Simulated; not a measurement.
# Ga4Pt2, a composed functional: a self-consistent calculation at fixed positions

Program: an electronic-structure code (development build), plane waves with its own PAW datasets. The cell is a known structure type with other elements put in, at an estimated volume. It was generated, and needn't be a real material.

## Input

Lengths are in Å, energies in eV and positions fractional. Keys for the starting density, mixing and convergence are left out.

```yaml
crystal:
  lattice:
    - [4.262621, 0.0, 0.0]
    - [-2.13131, 3.691541, 0.0]
    - [0.0, 0.0, 6.742224]
  atoms:
    - { symbol: Ga, position: [0.3333, 0.6667, 0.454] }
    - { symbol: Ga, position: [0.6666, 0.3333, 0.954] }
    - { symbol: Ga, position: [0.3333, 0.6667, 0.046] }
    - { symbol: Ga, position: [0.6667, 0.3334, 0.546] }
    - { symbol: Pt, position: [0.0, 0.0, 0.25] }
    - { symbol: Pt, position: [0.0, 0.0, 0.75] }
kpoints:
  mp_grid: { grid: [3, 3, 2], shift: [0, 0, 0] }
magnetization:
  spin_polarized: false
scf:
  occupations: { method: fermi_dirac }
hamiltonian:
  pseudopotentials: { kind: paw }
  xc:
    exchange: hjs_pbesol
    correlation: pbesol
    exx: { coeff: 0.272, omega: 0.268 }
basis:
  ecutwfc: 420
```

## Result

The hybrid ran on the mesh above. Its free energy and density were then corrected to a 5×5×3 mesh, by adding the change that a PBEsol run showed between the two meshes.

- Free energy: -39874.0655 eV per cell, -6645.6776 eV per atom (its zero depends on the PAW datasets)
- Valence electrons: 88
- k-points at the start of the run: 8
- Spin: not polarised

Electrons near each atom are the smooth valence density's integral over a sphere (radii in Å: Ga 1.40, Pt 1.40). The spheres may overlap, only waves up to 11 Å⁻¹ are summed, and the values aren't ionic charges.

| Atom | Electrons |
|---|---|
| Ga 1 | 12.04 |
| Ga 2 | 12.04 |
| Ga 3 | 12.04 |
| Ga 4 | 12.04 |
| Pt 5 | 16.85 |
| Pt 6 | 16.85 |

Long-wave Fourier components of the smooth valence density, as its integral over the cell times exp(-iG·r), in electrons:

| h k l | d, Å | Re | Im |
|---|---|---|---|
| 1 0 0 | 3.692 | 5.66 | 0.00 |
| 0 1 0 | 3.692 | 5.66 | 0.00 |
| 1 -1 0 | 3.692 | 5.66 | -0.01 |
| 0 0 2 | 3.371 | 8.12 | 0.00 |
| 1 0 1 | 3.238 | -9.29 | 0.00 |
| 1 0 -1 | 3.238 | 9.28 | 0.00 |
| 0 1 1 | 3.238 | 9.29 | 0.00 |
| 0 1 -1 | 3.238 | -9.28 | 0.00 |
| 1 -1 1 | 3.238 | 9.29 | 0.00 |
| 1 -1 -1 | 3.238 | -9.29 | 0.00 |
| 0 1 2 | 2.489 | -31.3 | 0.00 |
| 0 1 -2 | 2.489 | -31.3 | 0.00 |
| 1 0 2 | 2.489 | -31.3 | 0.00 |
| 1 0 -2 | 2.489 | -31.3 | 0.00 |

This state isn't known to be the ground state.
